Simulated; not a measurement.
# Na4Te4I4, a composed functional: a self-consistent calculation at fixed positions

Program: an electronic-structure code (development build), plane waves with its own PAW datasets. The cell is a known structure type with other elements put in, then strained and with its atoms displaced. It was generated, and needn't be a real material.

## Input

Lengths are in Å, energies in eV and positions fractional. Keys for the starting density, mixing and convergence are left out.

```yaml
crystal:
  lattice:
    - [8.578145, 0.268072, 0.100442]
    - [0.318908, 9.970854, 0.190006]
    - [0.049216, 0.07826, 4.242428]
  atoms:
    - { symbol: Na, position: [0.867049, 0.079682, 0.264713] }
    - { symbol: Na, position: [0.175377, 0.944356, 0.779434] }
    - { symbol: Na, position: [0.327775, 0.45653, 0.260135] }
    - { symbol: Na, position: [0.701282, 0.562326, 0.7633] }
    - { symbol: Te, position: [0.148225, 0.121126, 0.239866] }
    - { symbol: Te, position: [0.90945, 0.860398, 0.741919] }
    - { symbol: Te, position: [0.665876, 0.383877, 0.264733] }
    - { symbol: Te, position: [0.403769, 0.602622, 0.737644] }
    - { symbol: I, position: [0.527364, 0.820443, 0.274913] }
    - { symbol: I, position: [0.487798, 0.191793, 0.781978] }
    - { symbol: I, position: [0.997918, 0.679118, 0.24431] }
    - { symbol: I, position: [0.922822, 0.334211, 0.814591] }
kpoints:
  mp_grid: { grid: [2, 2, 4], shift: [0.0, 0.5, 0.5] }
magnetization:
  spin_polarized: false
scf:
  occupations: { method: cold, width: 0.0241 }
  lower_state_search: "off"
hamiltonian:
  pseudopotentials: { kind: paw }
  xc: { exchange: { b88: 0.72, slater: 0.28 }, correlation: pbe }
basis:
  ecutwfc: 420
```

## Result

- Free energy: -63529.9123 eV per cell, -5294.1594 eV per atom (its zero depends on the PAW datasets)
- Energy extrapolated to zero smearing: -63529.9126 eV per cell
- Valence electrons: 168
- k-points at the start of the run: 8
- Spin: not polarised

Electrons near each atom are the smooth valence density's integral over a sphere (radii in Å: Na 1.40, Te 1.40, I 1.40). The spheres may overlap, only waves up to 11 Å⁻¹ are summed, and the values aren't ionic charges.

| Atom | Electrons |
|---|---|
| Na 1 | 8.48 |
| Na 2 | 8.57 |
| Na 3 | 8.44 |
| Na 4 | 8.56 |
| Te 5 | 14.14 |
| Te 6 | 14.15 |
| Te 7 | 14.05 |
| Te 8 | 14.14 |
| I 9 | 15.00 |
| I 10 | 15.00 |
| I 11 | 15.06 |
| I 12 | 15.04 |

Long-wave Fourier components of the smooth valence density, as its integral over the cell times exp(-iG·r), in electrons:

| h k l | d, Å | Re | Im |
|---|---|---|---|
| 0 1 0 | 9.951 | -5.66 | 0.14 |
| 1 0 0 | 8.564 | 2.95 | 8.73 |
| 1 1 0 | 6.702 | 20.0 | -8.36 |
| 1 -1 0 | 6.299 | 15.5 | -13.0 |
| 0 2 0 | 4.976 | -8.65 | -0.24 |
| 1 2 0 | 4.424 | -23.7 | -6.23 |
| 2 0 0 | 4.282 | 29.5 | 11.8 |
| 0 0 1 | 4.239 | 5.00 | -1.15 |
| 1 -2 0 | 4.190 | 22.4 | -11.4 |
| 2 1 0 | 4.026 | 1.05 | 3.93 |
| 0 1 1 | 3.953 | 0.82 | -9.72 |
| 0 1 -1 | 3.850 | -1.47 | -5.02 |
| 2 -1 0 | 3.847 | 12.7 | -23.7 |
| 1 0 1 | 3.832 | 2.81 | -3.84 |

This state isn't known to be the ground state.
